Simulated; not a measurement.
# K8Ni2Er2, PBE: a self-consistent calculation at fixed positions

Program: an electronic-structure code (development build), plane waves with its own PAW datasets. The cell is a known structure type with other elements put in, then strained and with its atoms displaced. It was generated, and needn't be a real material.

## Input

Lengths are in Å, energies in eV and positions fractional. Keys for the starting density, mixing and convergence are left out.

```yaml
crystal:
  lattice:
    - [4.793634, -0.003578, 0.011415]
    - [2.40356, -9.164417, -0.021222]
    - [-0.018391, -0.02302, -7.775808]
  atoms:
    - { symbol: K, position: [0.512345, 0.990034, 0.998357] }
    - { symbol: K, position: [0.478552, 0.987993, 0.504117] }
    - { symbol: Ni, position: [0.781909, 0.464577, 0.730027] }
    - { symbol: Ni, position: [0.24213, 0.531279, 0.23711] }
    - { symbol: K, position: [0.304568, 0.398096, 0.962159] }
    - { symbol: K, position: [0.675143, 0.631682, 0.456322] }
    - { symbol: K, position: [0.670372, 0.623087, 0.042607] }
    - { symbol: K, position: [0.296432, 0.374055, 0.519467] }
    - { symbol: Er, position: [0.126217, 0.765205, 0.763086] }
    - { symbol: Er, position: [0.886265, 0.246743, 0.252559] }
    - { symbol: K, position: [0.947879, 0.132114, 0.738303] }
    - { symbol: K, position: [0.086385, 0.847118, 0.242664] }
kpoints:
  mp_grid: { grid: [4, 2, 3], shift: [0.0, 0.0, 0.5] }
magnetization:
  spin_polarized: false
scf:
  occupations: { method: fermi_dirac }
  lower_state_search: "off"
hamiltonian:
  pseudopotentials: { kind: paw }
  xc: pbe
basis:
  ecutwfc: 420
```

## Result

- Free energy: -48142.7788 eV per cell, -4011.8982 eV per atom (its zero depends on the PAW datasets)
- Energy extrapolated to zero smearing: -48142.0841 eV per cell
- Valence electrons: 152
- k-points at the start of the run: 14
- Spin: not polarised

Electrons near each atom are the smooth valence density's integral over a sphere (radii in Å: K 1.40, Ni 1.38, Er 1.40). The spheres may overlap, only waves up to 11 Å⁻¹ are summed, and the values aren't ionic charges.

| Atom | Electrons |
|---|---|
| K 1 | 7.93 |
| K 2 | 7.93 |
| Ni 3 | 17.36 |
| Ni 4 | 17.47 |
| K 5 | 8.05 |
| K 6 | 8.03 |
| K 7 | 8.00 |
| K 8 | 8.02 |
| Er 9 | 20.01 |
| Er 10 | 19.97 |
| K 11 | 7.95 |
| K 12 | 7.96 |

Long-wave Fourier components of the smooth valence density, as its integral over the cell times exp(-iG·r), in electrons:

| h k l | d, Å | Re | Im |
|---|---|---|---|
| 0 1 0 | 9.162 | -29.1 | 2.32 |
| 0 0 1 | 7.776 | 0.21 | -1.29 |
| 0 1 1 | 5.946 | -15.7 | 7.22 |
| 0 1 -1 | 5.911 | 15.3 | 0.53 |
| 1 1 0 | 4.639 | 18.2 | -4.36 |
| 1 0 0 | 4.636 | 18.5 | -3.88 |
| 0 2 0 | 4.581 | 5.56 | 4.63 |
| 1 0 -1 | 3.993 | 7.12 | -5.67 |
| 1 1 -1 | 3.990 | -5.19 | 6.51 |
| 1 1 1 | 3.979 | 9.97 | 5.73 |
| 1 0 1 | 3.971 | -7.52 | -0.70 |
| 0 2 1 | 3.957 | -9.36 | 1.30 |
| 0 2 -1 | 3.937 | 10.8 | -3.07 |
| 0 0 2 | 3.888 | -41.2 | -3.18 |

This state isn't known to be the ground state.
